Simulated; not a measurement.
# SnMnF5, PBE with spin-orbit coupling: a self-consistent calculation at fixed positions

Program: an electronic-structure code (development build), plane waves with its own PAW datasets. The cell is a crystal's, with a point defect. It was generated, and needn't be a real material.

## Input

Lengths are in Å, energies in eV and positions fractional. Keys for the starting density, mixing and convergence are left out.

```yaml
crystal:
  lattice:
    - [2.709583, 4.689064, -0.00177]
    - [-2.705709, 4.686827, -0.00412]
    - [0.000756, -3.128258, 4.716462]
  atoms:
    - { symbol: Sn, position: [0.964831, 0.080563, 0.02119] }
    - { symbol: Mn, position: [0.506634, 0.447353, 0.508364], spin: 4.5, spin_axis: [0.00013, -0.55274, 0.83336] }
    - { symbol: F, position: [0.386085, 0.817392, 0.252127] }
    - { symbol: F, position: [0.998999, 0.432073, 0.235749] }
    - { symbol: F, position: [0.841006, 0.044921, 0.258479] }
    - { symbol: F, position: [0.521557, 0.242592, 0.774495] }
    - { symbol: F, position: [0.028107, 0.537416, 0.747117] }
kpoints:
  mp_grid: { grid: [4, 4, 4], shift: [0.0, 0.0, 0.0] }
magnetization:
  noncollinear: true
  spin_orbit: true
scf:
  occupations: { method: fermi_dirac }
hamiltonian:
  pseudopotentials: { kind: paw_fr }
  xc: pbe
basis:
  ecutwfc: 420
```

## Result

- Free energy: -13964.7670 eV per cell, -1994.9667 eV per atom (its zero depends on the PAW datasets)
- Energy extrapolated to zero smearing: -13964.7361 eV per cell
- Valence electrons: 64
- k-points at the start of the run: 64
- Spin: spinor wavefunctions
- Total spin moment of the cell: about (0.0, -2.5, 3.8) μB

Electrons near each atom are the smooth valence density's integral over a sphere (radii in Å: Sn 1.40, Mn 1.40, F 0.96). The spheres may overlap, only waves up to 11 Å⁻¹ are summed, and the values aren't ionic charges. The spin moments are the program's own, under a smooth weight round each atom that overlaps its neighbours', so an atom can show some of a neighbour's spin and they needn't add up to the total.

| Atom | Electrons | Spin moment (x, y, z), μB |
|---|---|---|
| Sn 1 | 13.01 | 0.00, 0.06, -0.09 |
| Mn 2 | 13.39 | 0.00, -2.39, 3.60 |
| F 3 | 6.64 | 0.00, 0.01, -0.02 |
| F 4 | 6.82 | 0.00, 0.00, 0.00 |
| F 5 | 6.75 | 0.00, -0.03, 0.05 |
| F 6 | 6.66 | 0.00, -0.03, 0.04 |
| F 7 | 6.58 | 0.00, 0.01, -0.03 |

Long-wave Fourier components of the smooth valence density, as its integral over the cell times exp(-iG·r), in electrons:

| h k l | d, Å | Re | Im |
|---|---|---|---|
| 0 0 1 | 4.715 | -0.78 | -7.12 |
| 1 0 0 | 4.453 | 3.02 | 3.71 |
| 1 1 -1 | 4.452 | 11.7 | 1.11 |
| 0 1 0 | 4.448 | -5.36 | -12.3 |
| 0 1 -1 | 3.910 | 12.8 | 8.23 |
| 1 0 -1 | 3.909 | 18.6 | 7.89 |
| 1 1 0 | 3.905 | 16.0 | 4.71 |
| 1 1 -2 | 2.825 | 22.6 | -1.45 |
| 1 0 1 | 2.824 | 18.2 | -4.39 |
| 0 1 1 | 2.821 | 20.3 | -10.2 |
| 2 1 -1 | 2.708 | 8.41 | -2.32 |
| 1 -1 0 | 2.708 | 0.51 | 5.22 |
| 1 2 -1 | 2.706 | 5.39 | 5.75 |
| 0 1 -2 | 2.423 | -0.75 | -4.63 |

This state isn't known to be the ground state.
